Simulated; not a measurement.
# ZrF6Cs2, BLYP: a self-consistent calculation at fixed positions

Program: an electronic-structure code (development build), plane waves with its own PAW datasets. The cell is strained, with displaced atoms. It was generated, and needn't be a real material.

## Input

Lengths are in Å, energies in eV and positions fractional. Keys for the starting density, mixing and convergence are left out.

```yaml
crystal:
  lattice:
    - [3.209087, 5.518619, 0.024492]
    - [-3.148425, 5.483596, 0.075556]
    - [-0.039911, 0.045147, 4.894203]
  atoms:
    - { symbol: Zr, position: [0.019236, 0.971011, 0.06229] }
    - { symbol: F, position: [0.202324, 0.666671, 0.249465] }
    - { symbol: F, position: [0.15708, 0.14589, 0.200969] }
    - { symbol: F, position: [0.671169, 0.159097, 0.124056] }
    - { symbol: F, position: [0.827646, 0.333271, 0.808227] }
    - { symbol: F, position: [0.313484, 0.826432, 0.818501] }
    - { symbol: F, position: [0.871984, 0.809977, 0.764814] }
    - { symbol: Cs, position: [0.343208, 0.309242, 0.759108] }
    - { symbol: Cs, position: [0.715079, 0.646373, 0.304334] }
kpoints:
  mp_grid: { grid: [3, 4, 4], shift: [0.0, 0.5, 0.5] }
magnetization:
  spin_polarized: false
scf:
  occupations: { method: fermi_dirac }
  lower_state_search: "off"
hamiltonian:
  pseudopotentials: { kind: paw }
  xc: blyp
basis:
  ecutwfc: 420
```

## Result

- Free energy: -20453.0166 eV per cell, -2272.5574 eV per atom (its zero depends on the PAW datasets)
- Energy extrapolated to zero smearing: -20453.0166 eV per cell
- Valence electrons: 72
- k-points at the start of the run: 24
- Spin: not polarised

Electrons near each atom are the smooth valence density's integral over a sphere (radii in Å: Zr 1.40, F 0.96, Cs 1.40). The spheres may overlap, only waves up to 11 Å⁻¹ are summed, and the values aren't ionic charges.

| Atom | Electrons |
|---|---|
| Zr 1 | 10.69 |
| F 2 | 6.76 |
| F 3 | 6.79 |
| F 4 | 6.77 |
| F 5 | 6.69 |
| F 6 | 6.72 |
| F 7 | 6.69 |
| Cs 8 | 6.72 |
| Cs 9 | 6.70 |

Long-wave Fourier components of the smooth valence density, as its integral over the cell times exp(-iG·r), in electrons:

| h k l | d, Å | Re | Im |
|---|---|---|---|
| 1 0 0 | 5.531 | 11.7 | -1.60 |
| 1 1 0 | 5.500 | 11.9 | 0.55 |
| 0 1 0 | 5.477 | 9.23 | 1.99 |
| 0 0 1 | 4.893 | 18.6 | -1.41 |
| 0 1 1 | 3.692 | 10.1 | -6.93 |
| 1 1 1 | 3.690 | 11.2 | -2.37 |
| 1 0 -1 | 3.674 | 10.1 | 2.18 |
| 1 0 1 | 3.656 | 1.95 | -2.34 |
| 1 1 -1 | 3.623 | 11.2 | 3.15 |
| 0 1 -1 | 3.608 | 11.7 | -1.67 |
| 2 1 0 | 3.192 | 1.33 | -5.03 |
| 1 -1 0 | 3.178 | 0.51 | -5.51 |
| 1 2 0 | 3.161 | 1.41 | 2.67 |
| 2 0 0 | 2.765 | -14.3 | 1.13 |

This state isn't known to be the ground state.
